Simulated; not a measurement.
# Ag2InY, a composed functional: a self-consistent calculation at fixed positions

Program: an electronic-structure code (development build), plane waves with its own PAW datasets. The cell is a crystal's, with a point defect. It was generated, and needn't be a real material.

## Input

Lengths are in Å, energies in eV and positions fractional. Keys for the starting density, mixing and convergence are left out.

```yaml
crystal:
  lattice:
    - [0.000583, 3.47804, 3.544348]
    - [3.433756, 0.018006, 3.526925]
    - [3.488049, 3.514911, -0.036287]
  atoms:
    - { symbol: Ag, position: [0.23595, 0.206307, 0.27298] }
    - { symbol: Ag, position: [0.708756, 0.866147, 0.757878] }
    - { symbol: In, position: [0.531177, 0.493543, 0.473428] }
    - { symbol: "Y", position: [0.057647, 0.97823, 0.99981] }
kpoints:
  mp_grid: { grid: [5, 5, 5], shift: [0.5, 0.5, 0.5] }
magnetization:
  spin_polarized: false
scf:
  occupations: { method: fermi_dirac }
  lower_state_search: "off"
hamiltonian:
  pseudopotentials: { kind: paw }
  xc: { exchange: b88, correlation: pbe }
basis:
  ecutwfc: 420
```

## Result

- Free energy: -24698.0859 eV per cell, -6174.5215 eV per atom (its zero depends on the PAW datasets)
- Energy extrapolated to zero smearing: -24698.0622 eV per cell
- Valence electrons: 62
- k-points at the start of the run: 63
- Spin: not polarised

Electrons near each atom are the smooth valence density's integral over a sphere (radii in Å: Ag 1.40, In 1.40, Y 1.40). The spheres may overlap, only waves up to 11 Å⁻¹ are summed, and the values aren't ionic charges.

| Atom | Electrons |
|---|---|
| Ag 1 | 18.18 |
| Ag 2 | 18.24 |
| In 3 | 11.56 |
| Y 4 | 8.94 |

Long-wave Fourier components of the smooth valence density, as the integral over the cell of the density times exp(-iG·r), in electrons:

| h k l | d, Å | Re | Im |
|---|---|---|---|
| 0 0 1 | 4.091 | -3.74 | -1.44 |
| 1 1 1 | 4.035 | -13.3 | -0.03 |
| 1 0 0 | 4.033 | -5.26 | -1.11 |
| 0 1 0 | 4.006 | 11.5 | -2.68 |
| 1 1 0 | 3.553 | -11.1 | -1.37 |
| 1 0 1 | 3.487 | -13.3 | -4.56 |
| 0 1 1 | 3.460 | -9.29 | 10.5 |
| 1 0 -1 | 2.498 | 30.4 | 2.11 |
| 0 1 -1 | 2.495 | 28.5 | -2.63 |
| 2 1 1 | 2.482 | 30.0 | -2.86 |
| 1 1 2 | 2.476 | 29.7 | -4.75 |
| 1 2 1 | 2.460 | 22.8 | -5.08 |
| 1 -1 0 | 2.437 | 25.5 | 3.51 |
| 1 1 -1 | 2.149 | 6.47 | 1.27 |

This state isn't known to be the ground state.
